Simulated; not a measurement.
# Zn2Si2Pb8Ag4, PBE: a self-consistent calculation at fixed positions

Program: an electronic-structure code (development build), plane waves with its own PAW datasets. The cell is a known structure type with other elements put in, at an estimated volume. It was generated, and needn't be a real material.

## Input

Lengths are in Å, energies in eV and positions fractional. Keys for the starting density, mixing and convergence are left out.

```yaml
crystal:
  lattice:
    - [8.767654, 0.0, 0.0]
    - [0.0, 6.911198, 0.0]
    - [0.052091, 0.0, 6.814433]
  atoms:
    - { symbol: Zn, position: [0.0, 0.192, 0.001] }
    - { symbol: Zn, position: [0.5, 0.808, 0.501] }
    - { symbol: Si, position: [0.252, 0.698, 0.022] }
    - { symbol: Si, position: [0.752, 0.302, 0.522] }
    - { symbol: Pb, position: [0.712, 0.587, 0.429] }
    - { symbol: Pb, position: [0.212, 0.413, 0.929] }
    - { symbol: Ag, position: [0.5, 0.198, 0.001] }
    - { symbol: Ag, position: [0.0, 0.802, 0.501] }
    - { symbol: Pb, position: [0.299, 0.705, 0.303] }
    - { symbol: Pb, position: [0.799, 0.295, 0.803] }
    - { symbol: Ag, position: [0.75, 0.7, 0.0] }
    - { symbol: Ag, position: [0.25, 0.3, 0.5] }
    - { symbol: Pb, position: [0.95, 0.212, 0.352] }
    - { symbol: Pb, position: [0.45, 0.788, 0.852] }
    - { symbol: Pb, position: [0.566, 0.15, 0.44] }
    - { symbol: Pb, position: [0.066, 0.85, 0.94] }
kpoints:
  mp_grid: { grid: [2, 3, 3], shift: [0.0, 0.5, 0.0] }
magnetization:
  spin_polarized: false
scf:
  occupations: { method: fermi_dirac, width: 0.0452 }
  lower_state_search: "off"
hamiltonian:
  pseudopotentials: { kind: paw }
  xc: pbe
basis:
  ecutwfc: 420
```

## Result

- Free energy: -133492.4274 eV per cell, -8343.2767 eV per atom (its zero depends on the PAW datasets)
- Energy extrapolated to zero smearing: -133492.4014 eV per cell
- Valence electrons: 220
- k-points at the start of the run: 8
- Spin: not polarised

Electrons near each atom are the smooth valence density's integral over a sphere (radii in Å: Zn 1.40, Si 1.40, Pb 1.40, Ag 1.40). The spheres may overlap, only waves up to 11 Å⁻¹ are summed, and the values aren't ionic charges.

| Atom | Electrons |
|---|---|
| Zn 1 | 11.86 |
| Zn 2 | 11.86 |
| Si 3 | 6.01 |
| Si 4 | 6.01 |
| Pb 5 | 12.43 |
| Pb 6 | 12.43 |
| Ag 7 | 17.93 |
| Ag 8 | 17.93 |
| Pb 9 | 12.61 |
| Pb 10 | 12.61 |
| Ag 11 | 17.92 |
| Ag 12 | 17.92 |
| Pb 13 | 12.39 |
| Pb 14 | 12.39 |
| Pb 15 | 12.51 |
| Pb 16 | 12.51 |

Long-wave Fourier components of the smooth valence density, as its integral over the cell times exp(-iG·r), in electrons:

| h k l | d, Å | Re | Im |
|---|---|---|---|
| 0 1 0 | 6.911 | -1.24 | 0.00 |
| 1 1 0 | 5.428 | -3.06 | -1.83 |
| 1 -1 0 | 5.428 | 3.06 | 1.83 |
| 1 0 1 | 5.400 | -1.42 | 1.75 |
| 1 0 -1 | 5.361 | 3.89 | 3.32 |
| 0 1 1 | 4.852 | 1.52 | -2.63 |
| 0 1 -1 | 4.852 | -1.52 | -2.63 |
| 2 0 0 | 4.384 | 10.9 | -0.55 |
| 1 1 1 | 4.255 | 1.28 | -3.10 |
| 1 -1 1 | 4.255 | 1.28 | -3.10 |
| 1 1 -1 | 4.236 | -0.66 | 2.72 |
| 1 -1 -1 | 4.236 | -0.66 | 2.72 |
| 2 1 0 | 3.702 | 54.4 | -1.18 |
| 2 -1 0 | 3.702 | 54.4 | -1.18 |

This state isn't known to be the ground state.
